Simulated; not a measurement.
# CuO2V, a composed functional: a self-consistent calculation at fixed positions

Program: an electronic-structure code (development build), plane waves with its own PAW datasets. The cell is a known structure type with other elements put in, at an estimated volume. It was generated, and needn't be a real material.

## Input

Lengths are in Å, energies in eV and positions fractional. Keys for the starting density, mixing and convergence are left out.

```yaml
crystal:
  lattice:
    - [0.75116096, -1.33309146, -2.53397654]
    - [0.0, 1.53015414, -2.53397654]
    - [5.08144412, 1.33309146, 2.53397654]
  atoms:
    - { symbol: Cu, position: [0.5, 0.5, 0.5], spin: 1.0 }
    - { symbol: O, position: [0.11, 0.11, 0.33] }
    - { symbol: O, position: [0.89, 0.89, 0.67] }
    - { symbol: V, position: [0.0, 0.0, 0.0], spin: -2.0 }
kpoints:
  mp_grid: { grid: [7, 7, 3], shift: [0, 0, 0] }
magnetization:
  spin_polarized: true
scf:
  occupations: { method: fermi_dirac }
hamiltonian:
  pseudopotentials: { kind: paw }
  xc:
    exchange: hjs_pbesol
    correlation: pbesol
    exx: { coeff: 0.313, omega: 0.177 }
basis:
  ecutwfc: 420
```

## Result

- Free energy: -10618.9403 eV per cell, -2654.7351 eV per atom (its zero depends on the PAW datasets)
- Energy extrapolated to zero smearing: -10618.9330 eV per cell
- Valence electrons: 44
- k-points at the start of the run: 44
- Spin: collinear
- Total spin moment of the cell: about -0.8 μB

Electrons near each atom are the smooth valence density's integral over a sphere (radii in Å: Cu 1.40, O 0.95, V 1.40). The spheres may overlap, only waves up to 11 Å⁻¹ are summed, and the values aren't ionic charges. The spin moments are the program's own, from other spheres that don't overlap.

| Atom | Electrons | Spin moment, μB |
|---|---|---|
| Cu 1 | 19.56 | 0.81 |
| O 2 | 5.83 | 0.14 |
| O 3 | 5.83 | 0.14 |
| V 4 | 12.65 | -1.24 |

Long-wave Fourier components of the smooth valence density, as its integral over the cell times exp(-iG·r), in electrons:

| h k l | d, Å | Re | Im |
|---|---|---|---|
| 0 0 1 | 5.577 | -11.6 | 0.00 |
| 0 0 2 | 2.788 | 17.2 | 0.00 |
| 0 1 0 | 2.534 | 0.02 | 0.00 |
| 1 0 0 | 2.534 | 0.02 | 0.00 |
| 1 1 -1 | 2.534 | -0.02 | 0.00 |
| 0 1 -1 | 2.451 | 21.5 | 0.00 |
| 1 0 -1 | 2.451 | 21.5 | 0.00 |
| 1 1 0 | 2.451 | 21.5 | 0.00 |
| 0 1 1 | 2.186 | 12.1 | 0.00 |
| 1 0 1 | 2.186 | 12.1 | 0.00 |
| 1 1 -2 | 2.186 | 12.0 | 0.00 |
| 1 0 -2 | 2.035 | -11.6 | 0.00 |
| 1 1 1 | 2.035 | -11.8 | 0.00 |
| 0 1 -2 | 2.035 | -11.6 | 0.00 |

This state isn't known to be the ground state.
